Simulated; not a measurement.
# Eu2O2, PBE: a self-consistent calculation at fixed positions

Program: an electronic-structure code (development build), plane waves with its own PAW datasets. The cell is a known structure type with other elements put in, at an estimated volume. It was generated, and needn't be a real material.

## Input

Lengths are in Å, energies in eV and positions fractional. Keys for the starting density, mixing and convergence are left out.

```yaml
crystal:
  lattice:
    - [5.22777786, 2.61388893, 2.61388893]
    - [2.61388893, 5.22777786, 2.61388893]
    - [2.61388893, 2.61388893, 5.22777786]
  atoms:
    - { symbol: Eu, position: [0.0, 0.0, 0.0], spin: 7.0 }
    - { symbol: Eu, position: [0.5, 0.5, 0.5], spin: 7.0 }
    - { symbol: O, position: [0.25, 0.25, 0.25] }
    - { symbol: O, position: [0.75, 0.75, 0.75] }
kpoints:
  mp_grid: { grid: [6, 6, 6], shift: [0.0, 0.0, 0.0] }
magnetization:
  spin_polarized: true
scf:
  occupations: { method: fermi_dirac, width: 0.0314 }
hamiltonian:
  pseudopotentials: { kind: paw }
  xc: pbe
basis:
  ecutwfc: 420
```

## Result

- Free energy: -18673.8974 eV per cell, -4668.4743 eV per atom (its zero depends on the PAW datasets)
- Energy extrapolated to zero smearing: -18673.8930 eV per cell
- Valence electrons: 46
- k-points at the start of the run: 32
- Spin: collinear
- Total spin moment of the cell: about 14.0 μB

Electrons near each atom are the smooth valence density's integral over a sphere (radii in Å: Eu 1.40, O 0.95). The spheres may overlap, only waves up to 11 Å⁻¹ are summed, and the values aren't ionic charges. The spin moments are the program's own, from other spheres that don't overlap.

| Atom | Electrons | Spin moment, μB |
|---|---|---|
| Eu 1 | 14.84 | 6.65 |
| Eu 2 | 14.84 | 6.65 |
| O 3 | 5.58 | -0.08 |
| O 4 | 5.58 | -0.08 |

Long-wave Fourier components of the smooth valence density, as its integral over the cell times exp(-iG·r), in electrons:

| h k l | d, Å | Re | Im |
|---|---|---|---|
| 0 1 1 | 3.018 | 10.5 | 0.00 |
| 1 0 1 | 3.018 | 10.5 | 0.00 |
| 1 1 0 | 3.018 | 10.5 | 0.00 |
| 2 2 2 | 3.018 | 10.5 | 0.00 |
| 1 1 2 | 2.614 | 25.4 | 0.00 |
| 1 2 1 | 2.614 | 25.4 | 0.00 |
| 2 1 1 | 2.614 | 25.4 | 0.00 |
| 1 -1 0 | 1.848 | 15.7 | 0.00 |
| 3 3 2 | 1.848 | 15.7 | 0.00 |
| 0 1 -1 | 1.848 | 15.7 | 0.00 |
| 1 0 -1 | 1.848 | 15.7 | 0.00 |
| 3 2 3 | 1.848 | 15.7 | 0.00 |
| 2 3 3 | 1.848 | 15.7 | 0.00 |
| 4 3 3 | 1.576 | 3.61 | 0.00 |

This state isn't known to be the ground state.
